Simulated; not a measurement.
# Mg3Si2, a composed functional: a self-consistent calculation at fixed positions

Program: an electronic-structure code (development build), plane waves with its own PAW datasets. The cell is a known structure type with other elements put in, then strained and with its atoms displaced. It was generated, and needn't be a real material.

## Input

Lengths are in Å, energies in eV and positions fractional. Keys for the starting density, mixing and convergence are left out.

```yaml
crystal:
  lattice:
    - [0.027437, 3.70664, -0.052073]
    - [3.86403, 0.027437, -0.007371]
    - [1.954758, 1.930796, -4.720995]
  atoms:
    - { symbol: Mg, position: [0.700032, 0.19544, 0.484983] }
    - { symbol: Mg, position: [0.274885, 0.792633, 0.474744] }
    - { symbol: Si, position: [0.410718, 0.383515, 0.199852] }
    - { symbol: Si, position: [0.633563, 0.671976, 0.736488] }
    - { symbol: Mg, position: [0.932893, 0.003495, 0.978464] }
kpoints:
  mp_grid: { grid: [5, 5, 4], shift: [0.5, 0.0, 0.0] }
magnetization:
  spin_polarized: false
scf:
  occupations: { method: fermi_dirac }
  lower_state_search: "off"
hamiltonian:
  pseudopotentials: { kind: paw }
  xc: { exchange: r2scan, correlation: pbe }
basis:
  ecutwfc: 500
```

## Result

- Free energy: -7050.4163 eV per cell, -1410.0833 eV per atom (its zero depends on the PAW datasets)
- Energy extrapolated to zero smearing: -7050.4004 eV per cell
- Valence electrons: 38
- k-points at the start of the run: 51
- Spin: not polarised

Electrons near each atom are the smooth valence density's integral over a sphere (radii in Å: Mg 1.40, Si 1.40). The spheres may overlap, only waves up to 11 Å⁻¹ are summed, and the values aren't ionic charges.

| Atom | Electrons |
|---|---|
| Mg 1 | 10.27 |
| Mg 2 | 10.18 |
| Si 3 | 4.13 |
| Si 4 | 4.27 |
| Mg 5 | 9.12 |

Long-wave Fourier components of the smooth valence density, as its integral over the cell times exp(-iG·r), in electrons:

| h k l | d, Å | Re | Im |
|---|---|---|---|
| 0 0 1 | 4.690 | -7.98 | -0.90 |
| 0 1 1 | 3.577 | 0.38 | 0.11 |
| 0 1 0 | 3.568 | 10.2 | 0.41 |
| 1 0 1 | 3.479 | 7.01 | 4.54 |
| 1 0 0 | 3.414 | 0.83 | 3.20 |
| 1 1 1 | 2.694 | -4.10 | 0.43 |
| 1 -1 0 | 2.655 | -5.89 | 2.40 |
| 0 1 2 | 2.435 | 9.59 | 2.54 |
| 0 1 -1 | 2.426 | 2.91 | -1.00 |
| 1 0 2 | 2.423 | 3.60 | 3.50 |
| 1 1 2 | 2.359 | 15.6 | 7.99 |
| 1 0 -1 | 2.358 | 9.87 | 1.42 |
| 0 0 2 | 2.345 | 17.4 | 4.48 |
| 1 -1 1 | 2.328 | 17.3 | 5.48 |

This state isn't known to be the ground state.
